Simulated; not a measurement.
# Ag2Te2, PBEsol: a self-consistent calculation at fixed positions

Program: an electronic-structure code (development build), plane waves with its own PAW datasets. The cell is a known structure type with other elements put in, then strained and with its atoms displaced. It was generated, and needn't be a real material.

## Input

Lengths are in Å, energies in eV and positions fractional. Keys for the starting density, mixing and convergence are left out.

```yaml
crystal:
  lattice:
    - [3.404699, 0.061147, -0.042079]
    - [0.079307, 4.446768, 0.077445]
    - [-0.092773, 0.131649, 7.351697]
  atoms:
    - { symbol: Ag, position: [0.242969, 0.769676, 0.440794] }
    - { symbol: Ag, position: [0.737087, 0.259881, 0.555] }
    - { symbol: Te, position: [0.255373, 0.186869, 0.228459] }
    - { symbol: Te, position: [0.756109, 0.710566, 0.765039] }
kpoints:
  mp_grid: { grid: [5, 4, 3], shift: [0.0, 0.5, 0.0] }
magnetization:
  spin_polarized: false
scf:
  occupations: { method: fermi_dirac, width: 0.1298 }
  lower_state_search: "off"
hamiltonian:
  pseudopotentials: { kind: paw }
  xc: pbesol
basis:
  ecutwfc: 420
```

## Result

- Free energy: -28846.6898 eV per cell, -7211.6725 eV per atom (its zero depends on the PAW datasets)
- Energy extrapolated to zero smearing: -28846.6036 eV per cell
- Valence electrons: 70
- k-points at the start of the run: 30
- Spin: not polarised

Electrons near each atom are the smooth valence density's integral over a sphere (radii in Å: Ag 1.40, Te 1.40). The spheres may overlap, only waves up to 11 Å⁻¹ are summed, and the values aren't ionic charges.

| Atom | Electrons |
|---|---|
| Ag 1 | 18.25 |
| Ag 2 | 18.15 |
| Te 3 | 14.12 |
| Te 4 | 14.05 |

Long-wave Fourier components of the smooth valence density, as the integral over the cell of the density times exp(-iG·r), in electrons:

| h k l | d, Å | Re | Im |
|---|---|---|---|
| 0 0 1 | 7.346 | -29.6 | -0.37 |
| 0 1 0 | 4.442 | 2.67 | 0.48 |
| 0 1 1 | 3.864 | -11.4 | -8.17 |
| 0 1 -1 | 3.742 | 10.1 | 7.71 |
| 0 0 2 | 3.673 | 0.24 | -0.30 |
| 1 0 0 | 3.402 | -0.46 | -0.03 |
| 1 0 -1 | 3.118 | 28.7 | -0.62 |
| 1 0 1 | 3.057 | -27.4 | -0.36 |
| 0 1 2 | 2.882 | -20.5 | -0.84 |
| 0 1 -2 | 2.782 | 18.6 | -1.25 |
| 1 1 0 | 2.750 | 6.96 | -5.62 |
| 1 -1 0 | 2.655 | -6.96 | -9.43 |
| 1 1 1 | 2.576 | -24.1 | -0.53 |
| 1 1 -1 | 2.574 | -20.9 | 0.77 |

This state isn't known to be the ground state.
